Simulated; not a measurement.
# In4Ag2P6, r2SCAN: a self-consistent calculation at fixed positions

Program: an electronic-structure code (development build), plane waves with its own PAW datasets. The cell is a crystal's, with a point defect. It was generated, and needn't be a real material.

## Input

Lengths are in Å, energies in eV and positions fractional. Keys for the starting density, mixing and convergence are left out.

```yaml
crystal:
  lattice:
    - [3.771215, 4.235291, 0.008061]
    - [3.795658, -4.257015, -0.006429]
    - [1.260523, -0.015441, -6.932163]
  atoms:
    - { symbol: In, position: [0.148145, 0.85107, 0.005491] }
    - { symbol: In, position: [0.853806, 0.150635, 0.495275] }
    - { symbol: Ag, position: [0.659112, 0.363773, 0.92075] }
    - { symbol: In, position: [0.348063, 0.660982, 0.427396] }
    - { symbol: P, position: [0.167608, 0.092835, 0.68917] }
    - { symbol: P, position: [0.091696, 0.161966, 0.187457] }
    - { symbol: P, position: [0.040783, 0.454674, 0.003648] }
    - { symbol: P, position: [0.461548, 0.050381, 0.490635] }
    - { symbol: P, position: [0.40697, 0.339811, 0.208131] }
    - { symbol: P, position: [0.342724, 0.427638, 0.709348] }
    - { symbol: In, position: [0.612604, 0.862889, 0.936234] }
    - { symbol: Ag, position: [0.870149, 0.638971, 0.416383] }
kpoints:
  mp_grid: { grid: [3, 3, 3], shift: [0.0, 0.5, 0.5] }
magnetization:
  spin_polarized: false
scf:
  occupations: { method: fermi_dirac, width: 0.0273 }
  lower_state_search: "off"
hamiltonian:
  pseudopotentials: { kind: paw }
  xc: r2scan
basis:
  ecutwfc: 500
```

## Result

- Free energy: -42203.3145 eV per cell, -3516.9429 eV per atom (its zero depends on the PAW datasets)
- Energy extrapolated to zero smearing: -42203.3055 eV per cell
- Valence electrons: 120
- k-points at the start of the run: 14
- Spin: not polarised

Electrons near each atom are the smooth valence density's integral over a sphere (radii in Å: In 1.40, Ag 1.40, P 1.39). The spheres may overlap, only waves up to 11 Å⁻¹ are summed, and the values aren't ionic charges.

| Atom | Electrons |
|---|---|
| In 1 | 11.98 |
| In 2 | 11.90 |
| Ag 3 | 18.41 |
| In 4 | 11.90 |
| P 5 | 5.19 |
| P 6 | 5.44 |
| P 7 | 5.08 |
| P 8 | 5.09 |
| P 9 | 5.03 |
| P 10 | 4.98 |
| In 11 | 11.51 |
| Ag 12 | 18.10 |

Long-wave Fourier components of the smooth valence density, as its integral over the cell times exp(-iG·r), in electrons:

| h k l | d, Å | Re | Im |
|---|---|---|---|
| 0 0 1 | 6.932 | 0.58 | -2.05 |
| 0 1 0 | 5.612 | -8.07 | 5.36 |
| 1 0 0 | 5.584 | 0.78 | 12.1 |
| 0 1 1 | 4.687 | 14.8 | -1.73 |
| 1 0 1 | 4.659 | -17.4 | -10.8 |
| 1 -1 0 | 4.246 | -6.35 | -11.2 |
| 0 1 -1 | 4.096 | -5.56 | -10.0 |
| 1 0 -1 | 4.093 | -7.35 | 9.50 |
| 1 1 0 | 3.723 | 12.6 | -3.21 |
| 1 -1 -1 | 3.626 | -1.20 | -11.8 |
| 1 -1 1 | 3.615 | -2.58 | -13.9 |
| 1 1 1 | 3.555 | 10.5 | 3.22 |
| 0 0 2 | 3.466 | 39.8 | 31.0 |
| 0 1 2 | 3.148 | -10.4 | -3.50 |

This state isn't known to be the ground state.
